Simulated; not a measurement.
# CH4, PBE: a self-consistent calculation at fixed positions

Program: an electronic-structure code (development build), plane waves with its own PAW datasets. The system is an isolated atom, molecule or cluster in a periodic box.

## Input

Lengths are in Å, energies in eV and positions fractional. Keys for the starting density, mixing and convergence are left out.

```yaml
crystal:
  lattice:
    - [12.484672, 0.0, 0.0]
    - [0.0, 12.58141, 0.0]
    - [0.0, 0.0, 12.547317]
  atoms:
    - { symbol: C, position: [0.491429963, 0.508172745, 0.492739002] }
    - { symbol: H, position: [0.538564622, 0.435868368, 0.456342025] }
    - { symbol: H, position: [0.476350667, 0.482294054, 0.562947303] }
    - { symbol: H, position: [0.560754284, 0.564131632, 0.498584244] }
    - { symbol: H, position: [0.439245716, 0.531682138, 0.437052697] }
kpoints:
  mp_grid: { grid: [1, 1, 1], shift: [0.0, 0.0, 0.0] }
magnetization:
  spin_polarized: false
scf:
  occupations: { method: fixed }
  lower_state_search: "off"
hamiltonian:
  pseudopotentials: { kind: paw }
  xc: pbe
basis:
  ecutwfc: 420
```

## Result

- Free energy: -314.8526 eV per cell, -62.9705 eV per atom (its zero depends on the PAW datasets)
- Valence electrons: 8
- k-points at the start of the run: 1
- Spin: not polarised

Electrons near each atom are the smooth valence density's integral over a sphere (radii in Å: C 1.06, H 0.66). The spheres may overlap, only waves up to 11 Å⁻¹ are summed, and the values aren't ionic charges.

| Atom | Electrons |
|---|---|
| C 1 | 4.73 |
| H 2 | 0.78 |
| H 3 | 1.05 |
| H 4 | 0.84 |
| H 5 | 0.99 |

Long-wave Fourier components of the smooth valence density, as its integral over the cell times exp(-iG·r), in electrons:

| h k l | d, Å | Re | Im |
|---|---|---|---|
| 0 1 0 | 12.581 | -7.59 | 0.29 |
| 0 0 1 | 12.547 | -7.60 | -0.45 |
| 1 0 0 | 12.485 | -7.60 | -0.12 |
| 0 1 1 | 8.884 | 7.23 | 0.13 |
| 0 1 -1 | 8.884 | 7.21 | -0.70 |
| 1 1 0 | 8.862 | 7.23 | -0.10 |
| 1 -1 0 | 8.862 | 7.20 | 0.41 |
| 1 0 1 | 8.850 | 7.20 | 0.51 |
| 1 0 -1 | 8.850 | 7.24 | -0.31 |
| 1 1 1 | 7.239 | -6.86 | -0.30 |
| 1 1 -1 | 7.239 | -6.88 | 0.55 |
| 1 -1 1 | 7.239 | -6.83 | -0.71 |
| 1 -1 -1 | 7.239 | -6.89 | -0.05 |
| 0 2 0 | 6.291 | 6.51 | -0.52 |

This state isn't known to be the ground state.
